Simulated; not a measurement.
# F12Sb2Cd, r2SCAN: a self-consistent calculation at fixed positions

Program: an electronic-structure code (development build), plane waves with its own PAW datasets. The cell is a known structure type with other elements put in, at an estimated volume. It was generated, and needn't be a real material.

## Input

Lengths are in Å, energies in eV and positions fractional. Keys for the starting density, mixing and convergence are left out.

```yaml
crystal:
  lattice:
    - [5.353352, 0.0, 0.0]
    - [2.648021, 5.095474, 0.0]
    - [0.133146, 2.789538, 8.757134]
  atoms:
    - { symbol: F, position: [0.958, 0.2364, 0.5706] }
    - { symbol: F, position: [0.042, 0.7636, 0.4294] }
    - { symbol: F, position: [0.975, 0.2397, 0.8626] }
    - { symbol: F, position: [0.025, 0.7603, 0.1374] }
    - { symbol: Sb, position: [0.23136, 0.99248, 0.76257] }
    - { symbol: Sb, position: [0.76864, 0.00752, 0.23743] }
    - { symbol: F, position: [0.519, 0.7717, 0.9325] }
    - { symbol: F, position: [0.481, 0.2283, 0.0675] }
    - { symbol: Cd, position: [0.5, 0.5, 0.5] }
    - { symbol: F, position: [0.4715, 0.7789, 0.631] }
    - { symbol: F, position: [0.5285, 0.2211, 0.369] }
    - { symbol: F, position: [0.05, 0.7649, 0.7903] }
    - { symbol: F, position: [0.95, 0.2351, 0.2097] }
    - { symbol: F, position: [0.4104, 0.232, 0.6904] }
    - { symbol: F, position: [0.5896, 0.768, 0.3096] }
kpoints:
  mp_grid: { grid: [4, 4, 2], shift: [0.5, 0.5, 0.5] }
magnetization:
  spin_polarized: false
scf:
  occupations: { method: fermi_dirac }
  lower_state_search: "off"
hamiltonian:
  pseudopotentials: { kind: paw }
  xc: r2scan
basis:
  ecutwfc: 500
```

## Result

- Free energy: -30985.5703 eV per cell, -2065.7047 eV per atom (its zero depends on the PAW datasets)
- Energy extrapolated to zero smearing: -30985.5703 eV per cell
- Valence electrons: 134
- k-points at the start of the run: 16
- Spin: not polarised

Electrons near each atom are the smooth valence density's integral over a sphere (radii in Å: F 0.96, Sb 1.40, Cd 1.40). The spheres may overlap, only waves up to 11 Å⁻¹ are summed, and the values aren't ionic charges.

| Atom | Electrons |
|---|---|
| F 1 | 6.75 |
| F 2 | 6.75 |
| F 3 | 6.72 |
| F 4 | 6.72 |
| Sb 5 | 13.77 |
| Sb 6 | 13.77 |
| F 7 | 6.72 |
| F 8 | 6.72 |
| Cd 9 | 18.59 |
| F 10 | 6.75 |
| F 11 | 6.75 |
| F 12 | 6.71 |
| F 13 | 6.71 |
| F 14 | 6.75 |
| F 15 | 6.75 |

Long-wave Fourier components of the smooth valence density, as the integral over the cell of the density times exp(-iG·r), in electrons:

| h k l | d, Å | Re | Im |
|---|---|---|---|
| 0 0 1 | 8.757 | -18.3 | 0.00 |
| 0 1 1 | 4.928 | 16.9 | 0.00 |
| 0 1 0 | 4.855 | 14.7 | 0.00 |
| 1 0 0 | 4.708 | -12.7 | 0.00 |
| 1 1 0 | 4.667 | 21.0 | 0.00 |
| 1 1 1 | 4.424 | 13.0 | 0.00 |
| 1 0 -1 | 4.397 | -12.3 | 0.00 |
| 0 0 2 | 4.379 | -12.1 | 0.00 |
| 1 0 1 | 3.936 | 44.7 | 0.00 |
| 0 1 2 | 3.892 | -44.6 | 0.00 |
| 1 1 -1 | 3.869 | -43.7 | 0.00 |
| 0 1 -1 | 3.787 | 16.8 | 0.00 |
| 1 1 2 | 3.485 | 16.5 | 0.00 |
| 1 0 -2 | 3.441 | -18.6 | 0.00 |

This state isn't known to be the ground state.
